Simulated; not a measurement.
# Cr2O8Al2, r2SCAN: a self-consistent calculation at fixed positions

Program: an electronic-structure code (development build), plane waves with its own PAW datasets. The cell is a known structure type with other elements put in, at an estimated volume. It was generated, and needn't be a real material.

## Input

Lengths are in Å, energies in eV and positions fractional. Keys for the starting density, mixing and convergence are left out.

```yaml
crystal:
  lattice:
    - [2.767311, 4.079397, 0.0]
    - [2.767311, -4.079397, 0.0]
    - [0.0, 0.0, -5.941169]
  atoms:
    - { symbol: Cr, position: [0.0, 0.0, 0.0] }
    - { symbol: Cr, position: [0.0, 0.0, 0.5] }
    - { symbol: O, position: [0.241, 0.759, 0.974] }
    - { symbol: O, position: [0.759, 0.241, 0.474] }
    - { symbol: O, position: [0.759, 0.241, 0.026] }
    - { symbol: O, position: [0.241, 0.759, 0.526] }
    - { symbol: O, position: [0.726, 0.776, 0.75] }
    - { symbol: O, position: [0.274, 0.224, 0.25] }
    - { symbol: O, position: [0.776, 0.726, 0.25] }
    - { symbol: O, position: [0.224, 0.274, 0.75] }
    - { symbol: Al, position: [0.355, 0.645, 0.75] }
    - { symbol: Al, position: [0.645, 0.355, 0.25] }
kpoints:
  mp_grid: { grid: [4, 4, 3], shift: [0.0, 0.0, 0.5] }
magnetization:
  spin_polarized: false
scf:
  occupations: { method: fermi_dirac }
  lower_state_search: "off"
hamiltonian:
  pseudopotentials: { kind: paw }
  xc: r2scan
basis:
  ecutwfc: 500
```

## Result

- Free energy: -12395.3938 eV per cell, -1032.9495 eV per atom (its zero depends on the PAW datasets)
- Energy extrapolated to zero smearing: -12395.2848 eV per cell
- Valence electrons: 82
- k-points at the start of the run: 14
- Spin: not polarised

Electrons near each atom are the smooth valence density's integral over a sphere (radii in Å: Cr 1.40, O 0.95, Al 1.40). The spheres may overlap, only waves up to 11 Å⁻¹ are summed, and the values aren't ionic charges.

| Atom | Electrons |
|---|---|
| Cr 1 | 13.66 |
| Cr 2 | 13.66 |
| O 3 | 5.70 |
| O 4 | 5.70 |
| O 5 | 5.70 |
| O 6 | 5.70 |
| O 7 | 5.75 |
| O 8 | 5.75 |
| O 9 | 5.75 |
| O 10 | 5.75 |
| Al 11 | 5.79 |
| Al 12 | 5.79 |

Long-wave Fourier components of the smooth valence density, as its integral over the cell times exp(-iG·r), in electrons:

| h k l | d, Å | Re | Im |
|---|---|---|---|
| 0 1 0 | 4.580 | 22.1 | 0.00 |
| 1 0 0 | 4.580 | 22.1 | 0.00 |
| 1 -1 0 | 4.079 | 19.6 | 0.00 |
| 0 1 1 | 3.627 | -4.48 | 0.00 |
| 0 1 -1 | 3.627 | 4.48 | 0.00 |
| 1 0 1 | 3.627 | 4.48 | 0.00 |
| 1 0 -1 | 3.627 | -4.48 | 0.00 |
| 1 -1 1 | 3.363 | -6.74 | 0.00 |
| 1 -1 -1 | 3.363 | 6.74 | 0.00 |
| 0 0 2 | 2.971 | 16.1 | 0.00 |
| 1 1 0 | 2.767 | 17.8 | 0.00 |
| 0 1 2 | 2.492 | 17.0 | 0.00 |
| 0 1 -2 | 2.492 | 17.0 | 0.00 |
| 1 0 2 | 2.492 | 17.0 | 0.00 |

This state isn't known to be the ground state.
